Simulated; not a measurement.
# S4Be4O15C, a composed functional: a self-consistent calculation at fixed positions

Program: an electronic-structure code (development build), plane waves with its own PAW datasets. The cell is a crystal's, with a point defect. It was generated, and needn't be a real material.

## Input

Lengths are in Å, energies in eV and positions fractional. Keys for the starting density, mixing and convergence are left out.

```yaml
crystal:
  lattice:
    - [-2.212927, 2.223012, 3.411978]
    - [6.681743, 2.238117, 3.430106]
    - [2.228032, 6.686584, -3.413568]
  atoms:
    - { symbol: S, position: [0.980571, 0.002004, 0.005687] }
    - { symbol: S, position: [0.523551, 0.490316, 0.002288] }
    - { symbol: S, position: [0.479488, 0.007004, 0.496707] }
    - { symbol: S, position: [0.995469, 0.524094, 0.497944] }
    - { symbol: Be, position: [0.002302, 0.123854, 0.639947] }
    - { symbol: Be, position: [0.497882, 0.642225, 0.632242] }
    - { symbol: Be, position: [0.493833, 0.156777, 0.12501] }
    - { symbol: Be, position: [0.036639, 0.634881, 0.126206] }
    - { symbol: O, position: [0.320596, 0.013972, 0.052284] }
    - { symbol: O, position: [0.813409, 0.499724, 0.041007] }
    - { symbol: O, position: [0.818486, 0.003997, 0.529071] }
    - { symbol: O, position: [0.28868, 0.490778, 0.571355] }
    - { symbol: O, position: [0.316611, 0.053819, 0.632944] }
    - { symbol: O, position: [0.785224, 0.567322, 0.614316] }
    - { symbol: O, position: [0.817423, 0.060361, 0.121439] }
    - { symbol: O, position: [0.298991, 0.53279, 0.111387] }
    - { symbol: O, position: [0.937816, 0.133281, 0.826112] }
    - { symbol: O, position: [0.456347, 0.6216, 0.832152] }
    - { symbol: O, position: [0.455217, 0.112948, 0.315533] }
    - { symbol: O, position: [0.973705, 0.620899, 0.302389] }
    - { symbol: O, position: [0.938643, 0.314371, 0.511312] }
    - { symbol: O, position: [0.407048, 0.816662, 0.502149] }
    - { symbol: C, position: [0.449981, 0.319661, 0.013237] }
    - { symbol: O, position: [0.929141, 0.798814, 0.004559] }
kpoints:
  mp_grid: { grid: [4, 3, 3], shift: [0.0, 0.0, 0.0] }
magnetization:
  spin_polarized: false
scf:
  occupations: { method: fermi_dirac }
  lower_state_search: "off"
hamiltonian:
  pseudopotentials: { kind: paw }
  xc:
    exchange: { pbe: { weight: 1.0, kappa: 1.277, mu: 0.253 } }
    correlation: { pbe: { weight: 1.0, beta: 0.0742 } }
basis:
  ecutwfc: 420
```

## Result

- Free energy: -12829.7581 eV per cell, -534.5733 eV per atom (its zero depends on the PAW datasets)
- Energy extrapolated to zero smearing: -12829.6682 eV per cell
- Valence electrons: 126
- k-points at the start of the run: 19
- Spin: not polarised

Electrons near each atom are the smooth valence density's integral over a sphere (radii in Å: S 1.32, Be 1.31, O 0.95, C 1.06). The spheres may overlap, only waves up to 11 Å⁻¹ are summed, and the values aren't ionic charges.

| Atom | Electrons |
|---|---|
| S 1 | 9.56 |
| S 2 | 11.08 |
| S 3 | 9.88 |
| S 4 | 9.70 |
| Be 5 | 5.32 |
| Be 6 | 5.85 |
| Be 7 | 5.91 |
| Be 8 | 6.90 |
| O 9 | 5.85 |
| O 10 | 6.14 |
| O 11 | 5.88 |
| O 12 | 6.05 |
| O 13 | 6.06 |
| O 14 | 6.09 |
| O 15 | 6.16 |
| O 16 | 6.09 |
| O 17 | 6.06 |
| O 18 | 6.15 |
| O 19 | 6.18 |
| O 20 | 6.09 |
| O 21 | 5.88 |
| O 22 | 6.02 |
| C 23 | 4.71 |
| O 24 | 5.93 |

Long-wave Fourier components of the smooth valence density, as its integral over the cell times exp(-iG·r), in electrons:

| h k l | d, Å | Re | Im |
|---|---|---|---|
| 0 1 0 | 7.469 | 0.06 | 0.55 |
| 0 0 1 | 7.465 | 0.00 | -0.26 |
| 0 1 1 | 6.305 | -1.71 | -1.31 |
| 0 1 -1 | 4.633 | -1.17 | 1.95 |
| 1 0 0 | 4.618 | 2.25 | 0.48 |
| 1 1 0 | 4.056 | -0.81 | -0.55 |
| 1 0 -1 | 4.048 | 0.76 | 3.87 |
| 0 2 1 | 3.829 | 1.71 | -3.72 |
| 0 1 2 | 3.827 | -1.48 | 3.89 |
| 1 0 1 | 3.817 | 0.83 | 1.48 |
| 1 -1 0 | 3.812 | -2.73 | 0.06 |
| 0 2 0 | 3.734 | 34.4 | -23.9 |
| 0 0 2 | 3.732 | 34.4 | -20.7 |
| 1 1 1 | 3.731 | 35.0 | 20.3 |

This state isn't known to be the ground state.
